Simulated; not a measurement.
# Cu3NbSe4, r2SCAN: a self-consistent calculation at fixed positions

Program: an electronic-structure code (development build), plane waves with its own PAW datasets. The cell is a known structure type with other elements put in, then strained and with its atoms displaced. It was generated, and needn't be a real material.

## Input

Lengths are in Å, energies in eV and positions fractional. Keys for the starting density, mixing and convergence are left out.

```yaml
crystal:
  lattice:
    - [5.903645, 0.037446, -0.10101]
    - [0.037446, 5.825549, -0.059829]
    - [-0.10101, -0.059829, 5.860374]
  atoms:
    - { symbol: Cu, position: [0.477674, 0.975866, 0.981284] }
    - { symbol: Cu, position: [0.991159, 0.523248, 0.016266] }
    - { symbol: Cu, position: [0.99962, 0.994255, 0.514098] }
    - { symbol: Nb, position: [0.975484, 0.015269, 0.966409] }
    - { symbol: Se, position: [0.251545, 0.210565, 0.254304] }
    - { symbol: Se, position: [0.282377, 0.708512, 0.721906] }
    - { symbol: Se, position: [0.736709, 0.732367, 0.29151] }
    - { symbol: Se, position: [0.758012, 0.278948, 0.721887] }
kpoints:
  mp_grid: { grid: [3, 3, 3], shift: [0.0, 0.0, 0.5] }
magnetization:
  spin_polarized: false
scf:
  occupations: { method: fermi_dirac, width: 0.0553 }
  lower_state_search: "off"
hamiltonian:
  pseudopotentials: { kind: paw }
  xc: r2scan
basis:
  ecutwfc: 500
```

## Result

- Free energy: -46372.0616 eV per cell, -5796.5077 eV per atom (its zero depends on the PAW datasets)
- Energy extrapolated to zero smearing: -46372.0616 eV per cell
- Valence electrons: 134
- k-points at the start of the run: 14
- Spin: not polarised

Electrons near each atom are the smooth valence density's integral over a sphere (radii in Å: Cu 1.40, Nb 1.40, Se 1.40). The spheres may overlap, only waves up to 11 Å⁻¹ are summed, and the values aren't ionic charges.

| Atom | Electrons |
|---|---|
| Cu 1 | 18.37 |
| Cu 2 | 18.31 |
| Cu 3 | 18.51 |
| Nb 4 | 11.10 |
| Se 5 | 15.03 |
| Se 6 | 14.90 |
| Se 7 | 14.90 |
| Se 8 | 15.05 |

Long-wave Fourier components of the smooth valence density, as the integral over the cell of the density times exp(-iG·r), in electrons:

| h k l | d, Å | Re | Im |
|---|---|---|---|
| 1 0 0 | 5.901 | 24.6 | 0.38 |
| 0 0 1 | 5.857 | 18.6 | 4.06 |
| 0 1 0 | 5.824 | 23.6 | 4.99 |
| 1 0 -1 | 4.230 | -6.28 | -2.10 |
| 0 1 -1 | 4.172 | -6.65 | 0.92 |
| 1 1 0 | 4.171 | -6.50 | -9.86 |
| 1 -1 0 | 4.120 | -6.43 | -0.98 |
| 0 1 1 | 4.089 | -6.27 | 0.04 |
| 1 0 1 | 4.088 | -7.63 | -4.07 |
| 1 1 -1 | 3.461 | -36.1 | -50.7 |
| 1 -1 -1 | 3.385 | -30.0 | 40.6 |
| 1 -1 1 | 3.355 | -45.1 | -42.5 |
| 1 1 1 | 3.337 | -40.6 | 45.2 |
| 2 0 0 | 2.950 | 7.07 | 11.4 |

This state isn't known to be the ground state.
